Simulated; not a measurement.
# ZrSe2, HSE06: a self-consistent calculation at fixed positions

Program: an electronic-structure code (development build), plane waves with its own PAW datasets. The cell is a known structure type with other elements put in, at an estimated volume. It was generated, and needn't be a real material.

## Input

Lengths are in Å, energies in eV and positions fractional. Keys for the starting density, mixing and convergence are left out.

```yaml
crystal:
  lattice:
    - [1.884763, 3.264504, 0.0]
    - [-1.884763, 3.264504, 0.0]
    - [0.0, 0.0, 6.074857]
  atoms:
    - { symbol: Zr, position: [0.0, 0.0, 0.0] }
    - { symbol: Se, position: [0.33333, 0.33334, 0.2492] }
    - { symbol: Se, position: [0.66667, 0.66666, 0.7508] }
kpoints:
  mp_grid: { grid: [4, 4, 2], shift: [0, 0, 0] }
magnetization:
  spin_polarized: false
scf:
  occupations: { method: gaussian, width: 0.0845 }
hamiltonian:
  pseudopotentials: { kind: paw }
  xc: hse06
basis:
  ecutwfc: 420
```

## Result

The hybrid ran on the mesh above. Its free energy and density were then corrected to a 6×6×3 mesh, by adding the change that a PBE run showed between the two meshes.

- Free energy: -15131.6136 eV per cell, -5043.8712 eV per atom (its zero depends on the PAW datasets)
- Valence electrons: 44
- k-points at the start of the run: 8
- Spin: not polarised

Electrons near each atom are the smooth valence density's integral over a sphere (radii in Å: Zr 1.40, Se 1.40). The spheres may overlap, only waves up to 11 Å⁻¹ are summed, and the values aren't ionic charges.

| Atom | Electrons |
|---|---|
| Zr 1 | 9.95 |
| Se 2 | 15.22 |
| Se 3 | 15.22 |

Long-wave Fourier components of the smooth valence density, as its integral over the cell times exp(-iG·r), in electrons:

| h k l | d, Å | Re | Im |
|---|---|---|---|
| 0 0 1 | 6.075 | 9.81 | 0.00 |
| 1 1 0 | 3.264 | -5.17 | 0.00 |
| 0 1 0 | 3.264 | -5.17 | 0.00 |
| 1 0 0 | 3.264 | -5.17 | 0.00 |
| 0 0 2 | 3.037 | -16.1 | 0.00 |
| 0 1 1 | 2.876 | -13.0 | 0.00 |
| 0 1 -1 | 2.876 | 23.8 | 0.00 |
| 1 0 1 | 2.876 | -13.0 | 0.00 |
| 1 0 -1 | 2.876 | 23.8 | 0.00 |
| 1 1 1 | 2.876 | 23.8 | 0.00 |
| 1 1 -1 | 2.876 | -13.0 | 0.00 |
| 0 1 2 | 2.224 | 12.2 | 0.00 |
| 0 1 -2 | 2.224 | 12.8 | 0.00 |
| 1 0 2 | 2.224 | 12.2 | 0.00 |

This state isn't known to be the ground state.
